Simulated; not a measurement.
# Ir2Ge2Ba, a composed functional: a self-consistent calculation at fixed positions

Program: an electronic-structure code (development build), plane waves with its own PAW datasets. The cell is a known structure type with other elements put in, then strained and with its atoms displaced. It was generated, and needn't be a real material.

## Input

Lengths are in Å, energies in eV and positions fractional. Keys for the starting density, mixing and convergence are left out.

```yaml
crystal:
  lattice:
    - [0.026901, 4.03947, 0.035846]
    - [4.359365, 0.026901, -0.02915]
    - [2.235384, 1.981228, -6.051148]
  atoms:
    - { symbol: Ir, position: [0.760303, 0.25335, 0.500402], spin: 1.0 }
    - { symbol: Ir, position: [0.229395, 0.738734, 0.514794], spin: -1.0 }
    - { symbol: Ge, position: [0.380323, 0.398443, 0.252106], spin: 0.0 }
    - { symbol: Ge, position: [0.61688, 0.650759, 0.739318], spin: 0.0 }
    - { symbol: Ba, position: [0.997446, 0.974042, 0.012551], spin: 0.0 }
kpoints:
  mp_grid: { grid: [3, 3, 2], shift: [0, 0, 0] }
magnetization:
  spin_polarized: true
scf:
  occupations: { method: fermi_dirac }
hamiltonian:
  pseudopotentials: { kind: paw }
  xc:
    exchange: pbe
    correlation: pbe
    exx: { coeff: 0.355, omega: 0.144 }
basis:
  ecutwfc: 420
```

## Result

The hybrid ran on the mesh above. Its free energy and density were then corrected to a 5×5×3 mesh, by adding the change that a PBE run showed between the two meshes.

- Free energy: -38426.9838 eV per cell, -7685.3968 eV per atom (its zero depends on the PAW datasets)
- Valence electrons: 72
- k-points at the start of the run: 10
- Spin: collinear
- Total spin moment of the cell: about 0.2 μB

Electrons near each atom are the smooth valence density's integral over a sphere (radii in Å: Ir 1.40, Ge 1.40, Ba 1.40). The spheres may overlap, only waves up to 11 Å⁻¹ are summed, and the values aren't ionic charges. The spin moments are the program's own, from other spheres that don't overlap.

| Atom | Electrons | Spin moment, μB |
|---|---|---|
| Ir 1 | 15.99 | 0.03 |
| Ir 2 | 16.00 | 0.03 |
| Ge 3 | 13.07 | 0.00 |
| Ge 4 | 13.19 | 0.01 |
| Ba 5 | 7.39 | 0.01 |

Long-wave Fourier components of the smooth valence density, as the integral over the cell of the density times exp(-iG·r), in electrons:

| h k l | d, Å | Re | Im |
|---|---|---|---|
| 0 0 1 | 6.053 | -23.4 | 0.81 |
| 0 1 1 | 4.119 | -9.84 | 2.43 |
| 0 1 0 | 4.083 | -11.4 | 3.27 |
| 1 0 0 | 3.852 | -8.69 | 0.00 |
| 1 0 1 | 3.811 | -10.3 | -0.78 |
| 0 0 2 | 3.027 | 3.74 | -3.49 |
| 1 1 1 | 2.982 | 2.72 | -2.17 |
| 0 1 2 | 2.982 | 18.7 | -1.47 |
| 1 -1 0 | 2.943 | 2.58 | 2.52 |
| 0 1 -1 | 2.941 | 18.8 | -1.61 |
| 1 0 -1 | 2.880 | 13.6 | -0.18 |
| 1 0 2 | 2.830 | 17.6 | 0.50 |
| 1 1 0 | 2.679 | 20.7 | 1.37 |
| 1 1 2 | 2.671 | 18.2 | -0.43 |

This state isn't known to be the ground state. The atoms' spin moments are those before the correction to the finer mesh.
